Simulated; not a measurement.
# Br4Bi2Ag2, r2SCAN: a self-consistent calculation at fixed positions

Program: an electronic-structure code (development build), plane waves with its own PAW datasets. The cell is a known structure type with other elements put in, at an estimated volume, with no exact symmetry. It was generated, and needn't be a real material.

## Input

Lengths are in Å, energies in eV and positions fractional. Keys for the starting density, mixing and convergence are left out.

```yaml
crystal:
  lattice:
    - [-3.93981436, 3.94046131, 3.61856573]
    - [3.93960737, -3.9406223, 3.61851473]
    - [3.93948838, 3.94029632, -3.61874072]
  atoms:
    - { symbol: Br, position: [0.680552, 0.181126, 0.856894] }
    - { symbol: Br, position: [0.18152, 0.314797, 0.508866] }
    - { symbol: Br, position: [0.316782, 0.819043, 0.138385] }
    - { symbol: Br, position: [0.804291, 0.680547, 0.503307] }
    - { symbol: Bi, position: [0.253109, 0.252457, 0.005662] }
    - { symbol: Bi, position: [0.762499, 0.756353, 0.98955] }
    - { symbol: Ag, position: [0.249456, 0.745663, 0.502102] }
    - { symbol: Ag, position: [0.753745, 0.252788, 0.505785] }
kpoints:
  mp_grid: { grid: [4, 4, 3], shift: [0.5, 0.5, 0.5] }
magnetization:
  spin_polarized: false
scf:
  occupations: { method: fermi_dirac }
  lower_state_search: "off"
hamiltonian:
  pseudopotentials: { kind: paw }
  xc: r2scan
basis:
  ecutwfc: 500
```

## Result

- Free energy: -51202.4801 eV per cell, -6400.3100 eV per atom (its zero depends on the PAW datasets)
- Energy extrapolated to zero smearing: -51202.4085 eV per cell
- Valence electrons: 96
- k-points at the start of the run: 24
- Spin: not polarised

Electrons near each atom are the smooth valence density's integral over a sphere (radii in Å: Br 1.40, Bi 1.40, Ag 1.40). The spheres may overlap, only waves up to 11 Å⁻¹ are summed, and the values aren't ionic charges.

| Atom | Electrons |
|---|---|
| Br 1 | 6.07 |
| Br 2 | 6.06 |
| Br 3 | 6.06 |
| Br 4 | 6.05 |
| Bi 5 | 12.58 |
| Bi 6 | 12.58 |
| Ag 7 | 17.91 |
| Ag 8 | 17.95 |

Long-wave Fourier components of the smooth valence density, as its integral over the cell times exp(-iG·r), in electrons:

| h k l | d, Å | Re | Im |
|---|---|---|---|
| 1 -1 0 | 5.572 | -12.6 | 0.12 |
| 0 0 1 | 5.572 | -13.2 | 1.70 |
| 0 1 -1 | 5.331 | 1.38 | 0.24 |
| 1 0 0 | 5.330 | 0.73 | 0.10 |
| 1 0 -1 | 5.330 | 2.36 | -0.50 |
| 0 1 0 | 5.330 | -0.32 | -0.09 |
| 1 -1 1 | 3.940 | 38.3 | -1.39 |
| 1 -1 -1 | 3.939 | 38.5 | -0.78 |
| 1 1 -1 | 3.619 | -31.4 | 1.82 |
| 1 -2 1 | 3.169 | 8.82 | -0.01 |
| 2 -1 0 | 3.169 | 9.06 | 0.43 |
| 0 1 -2 | 3.168 | -6.52 | -0.15 |
| 1 0 1 | 3.168 | -9.29 | -0.13 |
| 2 -1 -1 | 3.168 | -7.17 | -0.79 |

This state isn't known to be the ground state.
